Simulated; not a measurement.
# Au2Sb4Ba2, a composed functional: a self-consistent calculation at fixed positions

Program: an electronic-structure code (development build), plane waves with its own PAW datasets. The cell is a known structure type with other elements put in, then strained and with its atoms displaced. It was generated, and needn't be a real material.

## Input

Lengths are in Å, energies in eV and positions fractional. Keys for the starting density, mixing and convergence are left out.

```yaml
crystal:
  lattice:
    - [-0.041301, 4.574163, 0.061789]
    - [4.430911, -0.041301, 0.0513]
    - [2.056986, 2.100433, -12.673532]
  atoms:
    - { symbol: Au, position: [0.744807, 0.284907, 0.507417] }
    - { symbol: Au, position: [0.245884, 0.689198, 0.497608] }
    - { symbol: Sb, position: [0.476852, 0.996555, 0.993868] }
    - { symbol: Sb, position: [0.868228, 0.47128, 0.009737] }
    - { symbol: Sb, position: [0.270691, 0.318224, 0.344459] }
    - { symbol: Sb, position: [0.678319, 0.66576, 0.631052] }
    - { symbol: Ba, position: [0.054954, 0.126628, 0.793529] }
    - { symbol: Ba, position: [0.890299, 0.934319, 0.202341] }
kpoints:
  mp_grid: { grid: [4, 4, 2], shift: [0.0, 0.0, 0.0] }
magnetization:
  spin_polarized: false
scf:
  occupations: { method: gaussian, width: 0.1196 }
  lower_state_search: "off"
hamiltonian:
  pseudopotentials: { kind: paw }
  xc: { exchange: { rpbe: 0.6, slater: 0.4 }, correlation: pbe }
basis:
  ecutwfc: 420
```

## Result

- Free energy: -63368.4380 eV per cell, -7921.0548 eV per atom (its zero depends on the PAW datasets)
- Energy extrapolated to zero smearing: -63368.4238 eV per cell
- Valence electrons: 118
- k-points at the start of the run: 20
- Spin: not polarised

Electrons near each atom are the smooth valence density's integral over a sphere (radii in Å: Au 1.40, Sb 1.40, Ba 1.40). The spheres may overlap, only waves up to 11 Å⁻¹ are summed, and the values aren't ionic charges.

| Atom | Electrons |
|---|---|
| Au 1 | 17.82 |
| Au 2 | 17.76 |
| Sb 3 | 13.12 |
| Sb 4 | 13.14 |
| Sb 5 | 13.02 |
| Sb 6 | 13.15 |
| Ba 7 | 7.36 |
| Ba 8 | 7.39 |

Long-wave Fourier components of the smooth valence density, as its integral over the cell times exp(-iG·r), in electrons:

| h k l | d, Å | Re | Im |
|---|---|---|---|
| 0 0 1 | 12.724 | -20.7 | -1.08 |
| 0 0 2 | 6.362 | 41.3 | -2.90 |
| 1 0 0 | 4.521 | -0.19 | 7.57 |
| 1 0 1 | 4.479 | -8.47 | 4.33 |
| 0 1 0 | 4.381 | -9.92 | -4.87 |
| 0 1 1 | 4.347 | 9.17 | -2.78 |
| 0 0 3 | 4.241 | 4.02 | 5.01 |
| 1 0 -1 | 4.071 | 14.9 | 8.77 |
| 1 0 2 | 3.981 | 15.2 | 10.3 |
| 0 1 -1 | 3.964 | 25.9 | -1.95 |
| 0 1 2 | 3.890 | 6.43 | 4.76 |
| 1 0 -2 | 3.448 | -31.2 | 5.87 |
| 0 1 -2 | 3.380 | -28.2 | -0.86 |
| 1 0 3 | 3.357 | -23.5 | -3.20 |

This state isn't known to be the ground state.
